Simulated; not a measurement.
# LiRh, PBEsol: a self-consistent calculation at fixed positions

Program: an electronic-structure code (development build), plane waves with its own PAW datasets. The cell is a known structure type with other elements put in, then strained and with its atoms displaced. It was generated, and needn't be a real material.

## Input

Lengths are in Å, energies in eV and positions fractional. Keys for the starting density, mixing and convergence are left out.

```yaml
crystal:
  lattice:
    - [2.93469, 0.011817, -0.015415]
    - [0.011817, 2.837953, -0.011247]
    - [-0.015415, -0.011247, 2.937726]
  atoms:
    - { symbol: Li, position: [0.006907, 0.014086, 0.994887] }
    - { symbol: Rh, position: [0.484781, 0.496659, 0.48241] }
kpoints:
  mp_grid: { grid: [6, 6, 6], shift: [0.0, 0.0, 0.5] }
magnetization:
  spin_polarized: false
scf:
  occupations: { method: gaussian, width: 0.0451 }
  lower_state_search: "off"
hamiltonian:
  pseudopotentials: { kind: paw }
  xc: pbesol
basis:
  ecutwfc: 420
```

## Result

- Free energy: -6541.4222 eV per cell, -3270.7111 eV per atom (its zero depends on the PAW datasets)
- Energy extrapolated to zero smearing: -6541.4204 eV per cell
- Valence electrons: 20
- k-points at the start of the run: 108
- Spin: not polarised

Electrons near each atom are the smooth valence density's integral over a sphere (radii in Å: Li 1.40, Rh 1.40). The spheres may overlap, only waves up to 11 Å⁻¹ are summed, and the values aren't ionic charges.

| Atom | Electrons |
|---|---|
| Li 1 | 3.59 |
| Rh 2 | 16.17 |

Long-wave Fourier components of the smooth valence density, as its integral over the cell times exp(-iG·r), in electrons:

| h k l | d, Å | Re | Im |
|---|---|---|---|
| 0 0 1 | 2.938 | -8.57 | -1.10 |
| 1 0 0 | 2.934 | -8.54 | -1.09 |
| 0 1 0 | 2.838 | -8.32 | -0.38 |
| 1 0 -1 | 2.087 | 8.63 | -0.22 |
| 1 0 1 | 2.065 | 8.36 | 1.42 |
| 0 1 -1 | 2.049 | 8.39 | -0.80 |
| 1 1 0 | 2.048 | 8.33 | 0.60 |
| 0 1 1 | 2.033 | 8.28 | 0.81 |
| 1 -1 0 | 2.032 | 8.29 | 0.57 |
| 1 1 -1 | 1.690 | -3.65 | -0.25 |
| 1 -1 -1 | 1.672 | -3.53 | 0.19 |
| 1 1 1 | 1.670 | -3.41 | -1.22 |
| 1 -1 1 | 1.670 | -3.44 | -0.79 |
| 0 0 2 | 1.469 | 4.68 | 0.86 |

This state isn't known to be the ground state.
